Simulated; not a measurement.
# Zn2Fe4O8, RPBE: a self-consistent calculation at fixed positions

Program: an electronic-structure code (development build), plane waves with its own PAW datasets. The cell is a slab in vacuum. It was generated, and needn't be a real material.

## Input

Lengths are in Å, energies in eV and positions fractional. Keys for the starting density, mixing and convergence are left out.

```yaml
crystal:
  lattice:
    - [5.841588, 0.0, 0.0]
    - [2.860631, -5.102161, 0.0]
    - [0.0, 0.0, 20.7340643]
  atoms:
    - { symbol: Zn, position: [0.171484, 0.153442, 0.4963074] }
    - { symbol: Zn, position: [0.495254, 0.503737, 0.55727564] }
    - { symbol: Fe, position: [0.64878, 0.666542, 0.41098864] }
    - { symbol: Fe, position: [0.16862, 0.642323, 0.40995339] }
    - { symbol: Fe, position: [0.676216, 0.142205, 0.41481505] }
    - { symbol: Fe, position: [0.838835, 0.815563, 0.52508059] }
    - { symbol: O, position: [0.673795, 0.657421, 0.58490717] }
    - { symbol: O, position: [0.516272, 0.987237, 0.46766801] }
    - { symbol: O, position: [0.674771, 0.138911, 0.58609578] }
    - { symbol: O, position: [0.180007, 0.145542, 0.58481327] }
    - { symbol: O, position: [0.156457, 0.670027, 0.59004661] }
    - { symbol: O, position: [0.99719, 0.982509, 0.46515933] }
    - { symbol: O, position: [0.496327, 0.491683, 0.46053868] }
    - { symbol: O, position: [0.003578, 0.490739, 0.46867509] }
kpoints:
  mp_grid: { grid: [4, 4, 1], shift: [0.5, 0.0, 0.0] }
magnetization:
  spin_polarized: false
scf:
  occupations: { method: gaussian, width: 0.0683 }
  lower_state_search: "off"
hamiltonian:
  pseudopotentials: { kind: paw }
  xc: rpbe
efield:
  axis: 3
  dipole_correction: true
basis:
  ecutwfc: 420
```

## Result

- Free energy: -29122.7653 eV per cell, -2080.1975 eV per atom (its zero depends on the PAW datasets)
- Energy extrapolated to zero smearing: -29122.7315 eV per cell
- Valence electrons: 136
- k-points at the start of the run: 8
- Spin: not polarised

Electrons near each atom are the smooth valence density's integral over a sphere (radii in Å: Zn 1.40, Fe 1.40, O 0.95). The spheres may overlap, only waves up to 11 Å⁻¹ are summed, and the values aren't ionic charges.

| Atom | Electrons |
|---|---|
| Zn 1 | 12.66 |
| Zn 2 | 12.27 |
| Fe 3 | 15.51 |
| Fe 4 | 15.53 |
| Fe 5 | 15.74 |
| Fe 6 | 15.75 |
| O 7 | 5.45 |
| O 8 | 5.67 |
| O 9 | 5.36 |
| O 10 | 5.30 |
| O 11 | 5.39 |
| O 12 | 5.65 |
| O 13 | 5.63 |
| O 14 | 5.64 |

Long-wave Fourier components of the smooth valence density, as the integral over the cell of the density times exp(-iG·r), in electrons:

| h k l | d, Å | Re | Im |
|---|---|---|---|
| 0 0 1 | 20.734 | -123 | -11.2 |
| 0 0 2 | 10.367 | 87.5 | 18.5 |
| 0 0 3 | 6.911 | -41.8 | -19.6 |
| 0 0 4 | 5.184 | -0.57 | 14.9 |
| 0 1 0 | 5.102 | -4.54 | 17.9 |
| 1 0 0 | 5.095 | -5.29 | 14.6 |
| 1 1 0 | 5.044 | 2.54 | 16.4 |
| 0 1 1 | 4.954 | 6.89 | -13.6 |
| 0 1 -1 | 4.954 | -1.11 | -17.2 |
| 1 0 1 | 4.948 | 7.60 | -11.0 |
| 1 0 -1 | 4.948 | -0.23 | -14.6 |
| 1 1 1 | 4.901 | 3.36 | -15.0 |
| 1 1 -1 | 4.901 | -5.72 | -13.3 |
| 0 1 2 | 4.578 | -4.39 | 6.40 |

This state isn't known to be the ground state. Spin polarisation was switched off, and a magnetic state may lie much lower.
